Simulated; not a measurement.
# Ba3Cd2In4, PBE: a self-consistent calculation at fixed positions

Program: an electronic-structure code (development build), plane waves with its own PAW datasets. The cell is a known structure type with other elements put in, then strained and with its atoms displaced. It was generated, and needn't be a real material.

## Input

Lengths are in Å, energies in eV and positions fractional. Keys for the starting density, mixing and convergence are left out.

```yaml
crystal:
  lattice:
    - [0.060545, 4.941434, 0.010112]
    - [8.608059, -2.359794, -0.019112]
    - [2.825206, 0.021356, -6.937979]
  atoms:
    - { symbol: Ba, position: [0.162833, 0.286064, 0.387662] }
    - { symbol: Ba, position: [0.8598, 0.721167, 0.610758] }
    - { symbol: Ba, position: [0.020658, 0.99506, 0.999246] }
    - { symbol: Cd, position: [0.302903, 0.684039, 0.964773] }
    - { symbol: Cd, position: [0.676917, 0.32473, 0.040888] }
    - { symbol: In, position: [0.228879, 0.407732, 0.818888] }
    - { symbol: In, position: [0.831041, 0.6033, 0.181726] }
    - { symbol: In, position: [0.515855, 0.994436, 0.675499] }
    - { symbol: In, position: [0.47576, 0.995561, 0.302694] }
kpoints:
  mp_grid: { grid: [4, 3, 3], shift: [0.5, 0.5, 0.5] }
magnetization:
  spin_polarized: false
scf:
  occupations: { method: fermi_dirac }
  lower_state_search: "off"
hamiltonian:
  pseudopotentials: { kind: paw }
  xc: pbe
basis:
  ecutwfc: 420
```

## Result

- Free energy: -56750.2597 eV per cell, -6305.5844 eV per atom (its zero depends on the PAW datasets)
- Energy extrapolated to zero smearing: -56750.1203 eV per cell
- Valence electrons: 122
- k-points at the start of the run: 18
- Spin: not polarised

Electrons near each atom are the smooth valence density's integral over a sphere (radii in Å: Ba 1.40, Cd 1.40, In 1.40). The spheres may overlap, only waves up to 11 Å⁻¹ are summed, and the values aren't ionic charges.

| Atom | Electrons |
|---|---|
| Ba 1 | 7.38 |
| Ba 2 | 7.39 |
| Ba 3 | 7.45 |
| Cd 4 | 18.86 |
| Cd 5 | 18.81 |
| In 6 | 11.47 |
| In 7 | 11.53 |
| In 8 | 11.55 |
| In 9 | 11.55 |

Long-wave Fourier components of the smooth valence density, as its integral over the cell times exp(-iG·r), in electrons:

| h k l | d, Å | Re | Im |
|---|---|---|---|
| 0 1 0 | 7.993 | -6.69 | 2.20 |
| 0 0 1 | 6.933 | 32.2 | -1.29 |
| 0 1 1 | 6.624 | -27.3 | 0.40 |
| 1 0 0 | 4.753 | -13.7 | -3.86 |
| 1 -1 0 | 4.687 | -22.4 | -4.25 |
| 0 1 -1 | 4.467 | -16.4 | 0.80 |
| 0 2 1 | 4.223 | -19.3 | 0.95 |
| 1 0 1 | 4.135 | 13.7 | -3.30 |
| 1 -1 -1 | 4.109 | 7.81 | -5.50 |
| 0 2 0 | 3.997 | 0.58 | 2.59 |
| 0 1 2 | 3.739 | -5.49 | -1.15 |
| 1 0 -1 | 3.736 | -16.3 | -0.15 |
| 1 -1 1 | 3.691 | -29.2 | -0.21 |
| 1 1 0 | 3.669 | -4.89 | 3.54 |

This state isn't known to be the ground state.
